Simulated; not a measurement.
# Ga2H2Sr, PBE: a self-consistent calculation at fixed positions

Program: an electronic-structure code (development build), plane waves with its own PAW datasets. The cell matches entry 4123997 of the Crystallography Open Database, at 0.987 times its volume per atom.

## Input

Lengths are in Å, energies in eV and positions fractional. Keys for the starting density, mixing and convergence are left out.

```yaml
crystal:
  lattice:
    - [2.187208, 3.788353, 0.0]
    - [-2.187208, 3.788353, 0.0]
    - [0.0, 0.0, 4.678908]
  atoms:
    - { symbol: Ga, position: [0.3333, 0.3334, 0.4656] }
    - { symbol: Ga, position: [0.6667, 0.6666, 0.5344] }
    - { symbol: H, position: [0.3333, 0.3334, 0.1067] }
    - { symbol: H, position: [0.6667, 0.6666, 0.8933] }
    - { symbol: Sr, position: [0.0, 0.0, 0.0] }
kpoints:
  mp_grid: { grid: [5, 5, 4], shift: [0.0, 0.0, 0.0] }
magnetization:
  spin_polarized: false
scf:
  occupations: { method: fermi_dirac }
  lower_state_search: "off"
hamiltonian:
  pseudopotentials: { kind: paw }
  xc: pbe
basis:
  ecutwfc: 420
```

## Result

- Free energy: -11144.0304 eV per cell, -2228.8061 eV per atom (its zero depends on the PAW datasets)
- Energy extrapolated to zero smearing: -11144.0238 eV per cell
- Valence electrons: 38
- k-points at the start of the run: 33
- Spin: not polarised

Electrons near each atom are the smooth valence density's integral over a sphere (radii in Å: Ga 1.40, H 0.66, Sr 1.40). The spheres may overlap, only waves up to 11 Å⁻¹ are summed, and the values aren't ionic charges.

| Atom | Electrons |
|---|---|
| Ga 1 | 12.26 |
| Ga 2 | 12.26 |
| H 3 | 0.67 |
| H 4 | 0.67 |
| Sr 5 | 8.04 |

Long-wave Fourier components of the smooth valence density, as its integral over the cell times exp(-iG·r), in electrons:

| h k l | d, Å | Re | Im |
|---|---|---|---|
| 0 0 1 | 4.679 | -13.3 | 0.00 |
| 0 1 0 | 3.788 | -5.18 | 0.00 |
| 1 0 0 | 3.788 | -5.16 | 0.00 |
| 1 1 0 | 3.788 | -5.16 | 0.00 |
| 0 1 1 | 2.944 | 8.64 | 0.00 |
| 0 1 -1 | 2.944 | 16.8 | 0.00 |
| 1 0 1 | 2.944 | 8.63 | 0.00 |
| 1 0 -1 | 2.944 | 16.8 | 0.00 |
| 1 1 1 | 2.944 | 16.8 | 0.00 |
| 1 1 -1 | 2.944 | 8.63 | 0.00 |
| 0 0 2 | 2.340 | 17.7 | 0.00 |
| 1 2 0 | 2.187 | 18.6 | 0.00 |
| 1 -1 0 | 2.187 | 18.6 | 0.00 |
| 2 1 0 | 2.187 | 18.6 | 0.00 |

This state isn't known to be the ground state.
